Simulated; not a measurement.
# MgS, r2SCAN: a self-consistent calculation at fixed positions

Program: an electronic-structure code (development build), plane waves with its own PAW datasets. The cell is strained, with displaced atoms. It was generated, and needn't be a real material.

## Input

Lengths are in Å, energies in eV and positions fractional. Keys for the starting density, mixing and convergence are left out.

```yaml
crystal:
  lattice:
    - [0.000185, 2.649101, 2.655088]
    - [2.644967, -0.004293, 2.659567]
    - [2.647744, 2.656356, -0.00707]
  atoms:
    - { symbol: Mg, position: [0.997543, 0.005704, 0.985457] }
    - { symbol: S, position: [0.526962, 0.484318, 0.487789] }
kpoints:
  mp_grid: { grid: [6, 6, 6], shift: [0.5, 0.0, 0.0] }
magnetization:
  spin_polarized: false
scf:
  occupations: { method: fermi_dirac }
  lower_state_search: "off"
hamiltonian:
  pseudopotentials: { kind: paw }
  xc: r2scan
basis:
  ecutwfc: 500
```

## Result

- Free energy: -2835.5356 eV per cell, -1417.7678 eV per atom (its zero depends on the PAW datasets)
- Energy extrapolated to zero smearing: -2835.5356 eV per cell
- Valence electrons: 16
- k-points at the start of the run: 108
- Spin: not polarised

Electrons near each atom are the smooth valence density's integral over a sphere (radii in Å: Mg 1.40, S 1.32). The spheres may overlap, only waves up to 11 Å⁻¹ are summed, and the values aren't ionic charges.

| Atom | Electrons |
|---|---|
| Mg 1 | 8.87 |
| S 2 | 5.46 |

Long-wave Fourier components of the smooth valence density, as its integral over the cell times exp(-iG·r), in electrons:

| h k l | d, Å | Re | Im |
|---|---|---|---|
| 0 0 1 | 3.071 | 4.27 | 0.43 |
| 0 1 0 | 3.067 | 4.30 | -0.55 |
| 1 1 1 | 3.060 | 4.28 | 0.50 |
| 1 0 0 | 3.060 | 4.34 | 0.61 |
| 1 1 0 | 2.661 | 8.77 | -0.28 |
| 1 0 1 | 2.655 | 8.72 | 0.52 |
| 0 1 1 | 2.646 | 8.69 | 0.73 |
| 0 1 -1 | 1.883 | 6.03 | -0.69 |
| 1 0 -1 | 1.877 | 6.02 | -0.55 |
| 1 2 1 | 1.875 | 6.04 | 0.25 |
| 2 1 1 | 1.875 | 6.02 | 0.40 |
| 1 1 2 | 1.875 | 5.97 | 0.94 |
| 1 -1 0 | 1.873 | 6.01 | 0.15 |
| 1 1 -1 | 1.606 | 4.83 | -0.55 |

This state isn't known to be the ground state.
